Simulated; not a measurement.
# Ag2F8Au2, PBE with spin-orbit coupling: a self-consistent calculation at fixed positions

Program: an electronic-structure code (development build), plane waves with its own PAW datasets. The cell matches entry 4331391 of the Crystallography Open Database, at 1.034 times its volume per atom.

## Input

Lengths are in Å, energies in eV and positions fractional. Keys for the starting density, mixing and convergence are left out.

```yaml
crystal:
  lattice:
    - [0.0, 5.85566, 0.0]
    - [5.85566, 0.0, 0.0]
    - [2.92783, 2.92783, -5.468712]
  atoms:
    - { symbol: Ag, position: [0.25, 0.25, 0.5] }
    - { symbol: Ag, position: [0.75, 0.75, 0.5] }
    - { symbol: F, position: [0.5478, 0.0478, 0.2392] }
    - { symbol: F, position: [0.0478, 0.213, 0.2392] }
    - { symbol: F, position: [0.213, 0.713, 0.2392] }
    - { symbol: F, position: [0.713, 0.5478, 0.2392] }
    - { symbol: F, position: [0.9522, 0.787, 0.7608] }
    - { symbol: F, position: [0.4522, 0.9522, 0.7608] }
    - { symbol: F, position: [0.287, 0.4522, 0.7608] }
    - { symbol: F, position: [0.787, 0.287, 0.7608] }
    - { symbol: Au, position: [0.5, 0.0, 0.0] }
    - { symbol: Au, position: [0.0, 0.5, 0.0] }
kpoints:
  mp_grid: { grid: [4, 4, 4], shift: [0.0, 0.0, 0.0] }
magnetization:
  noncollinear: true
  spin_orbit: true
scf:
  occupations: { method: fermi_dirac }
hamiltonian:
  pseudopotentials: { kind: paw_fr }
  xc: pbe
basis:
  ecutwfc: 420
```

## Result

- Free energy: -48017.5270 eV per cell, -4001.4606 eV per atom (its zero depends on the PAW datasets)
- Energy extrapolated to zero smearing: -48017.5269 eV per cell
- Valence electrons: 132
- k-points at the start of the run: 13
- Spin: spinor wavefunctions, with every site's spin moment under 0.01 μB

Electrons near each atom are the smooth valence density's integral over a sphere (radii in Å: Ag 1.40, F 0.96, Au 1.40). The spheres may overlap, only waves up to 11 Å⁻¹ are summed, and the values aren't ionic charges.

| Atom | Electrons |
|---|---|
| Ag 1 | 17.69 |
| Ag 2 | 17.69 |
| F 3 | 6.70 |
| F 4 | 6.70 |
| F 5 | 6.70 |
| F 6 | 6.70 |
| F 7 | 6.70 |
| F 8 | 6.70 |
| F 9 | 6.70 |
| F 10 | 6.70 |
| Au 11 | 18.40 |
| Au 12 | 18.40 |

Long-wave Fourier components of the smooth valence density, as its integral over the cell times exp(-iG·r), in electrons:

| h k l | d, Å | Re | Im |
|---|---|---|---|
| 0 0 1 | 5.469 | 2.43 | 0.00 |
| 1 1 1 | 4.141 | -10.5 | 0.00 |
| 1 -1 0 | 4.141 | -10.5 | 0.00 |
| 1 1 0 | 3.301 | -52.5 | 0.00 |
| 1 1 2 | 3.301 | -52.5 | 0.00 |
| 1 -1 1 | 3.301 | -52.5 | 0.00 |
| 1 -1 -1 | 3.301 | -52.5 | 0.00 |
| 0 2 1 | 2.928 | 25.6 | 0.00 |
| 2 0 1 | 2.928 | 25.6 | 0.00 |
| 0 0 2 | 2.734 | 4.12 | 0.00 |
| 0 2 0 | 2.581 | -4.20 | 0.00 |
| 0 2 2 | 2.581 | -4.20 | 0.00 |
| 2 0 0 | 2.581 | -4.20 | 0.00 |
| 2 0 2 | 2.581 | -4.20 | 0.00 |

This state isn't known to be the ground state.
